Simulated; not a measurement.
# As4Ge2Bi2, PBE: a self-consistent calculation at fixed positions

Program: an electronic-structure code (development build), plane waves with its own PAW datasets. The cell is a known structure type with other elements put in, then strained and with its atoms displaced. It was generated, and needn't be a real material.

## Input

Lengths are in Å, energies in eV and positions fractional. Keys for the starting density, mixing and convergence are left out.

```yaml
crystal:
  lattice:
    - [0.002096, 6.015312, -0.183811]
    - [5.940462, 0.002096, -0.143389]
    - [3.112266, 3.189435, -6.165569]
  atoms:
    - { symbol: As, position: [0.380396, 0.406158, 0.72457] }
    - { symbol: As, position: [0.549888, 0.077447, 0.272676] }
    - { symbol: As, position: [0.846118, 0.827147, 0.750698] }
    - { symbol: As, position: [0.144331, 0.619688, 0.223226] }
    - { symbol: Ge, position: [0.516248, 0.505372, 0.963443] }
    - { symbol: Ge, position: [0.253905, 0.783323, 0.493535] }
    - { symbol: Bi, position: [0.995491, 0.023203, 0.990036] }
    - { symbol: Bi, position: [0.795867, 0.305436, 0.435081] }
kpoints:
  mp_grid: { grid: [4, 4, 3], shift: [0.0, 0.5, 0.0] }
magnetization:
  spin_polarized: false
scf:
  occupations: { method: fermi_dirac }
  lower_state_search: "off"
hamiltonian:
  pseudopotentials: { kind: paw }
  xc: pbe
basis:
  ecutwfc: 420
```

## Result

- Free energy: -52800.8930 eV per cell, -6600.1116 eV per atom (its zero depends on the PAW datasets)
- Energy extrapolated to zero smearing: -52800.8243 eV per cell
- Valence electrons: 118
- k-points at the start of the run: 24
- Spin: not polarised

Electrons near each atom are the smooth valence density's integral over a sphere (radii in Å: As 1.40, Ge 1.40, Bi 1.40). The spheres may overlap, only waves up to 11 Å⁻¹ are summed, and the values aren't ionic charges.

| Atom | Electrons |
|---|---|
| As 1 | 14.16 |
| As 2 | 14.54 |
| As 3 | 14.24 |
| As 4 | 14.41 |
| Ge 5 | 13.07 |
| Ge 6 | 13.42 |
| Bi 7 | 12.91 |
| Bi 8 | 13.12 |

Long-wave Fourier components of the smooth valence density, as its integral over the cell times exp(-iG·r), in electrons:

| h k l | d, Å | Re | Im |
|---|---|---|---|
| 0 0 1 | 5.989 | -1.09 | -1.70 |
| 1 0 1 | 5.505 | -2.39 | 1.38 |
| 0 1 1 | 5.422 | -5.96 | -6.55 |
| 1 0 0 | 5.244 | -3.65 | -3.60 |
| 0 1 0 | 5.220 | -4.64 | 6.50 |
| 1 -1 0 | 4.225 | 0.05 | -1.38 |
| 1 1 1 | 4.219 | -0.57 | 8.37 |
| 1 1 2 | 3.580 | 52.9 | -38.2 |
| 1 -1 1 | 3.467 | 34.7 | 53.5 |
| 1 -1 -1 | 3.438 | 36.3 | -46.2 |
| 1 0 2 | 3.422 | -5.93 | -4.38 |
| 0 1 2 | 3.388 | 8.48 | 0.02 |
| 1 1 0 | 3.331 | 26.5 | 28.5 |
| 0 1 -1 | 3.242 | 2.08 | 5.63 |

This state isn't known to be the ground state.
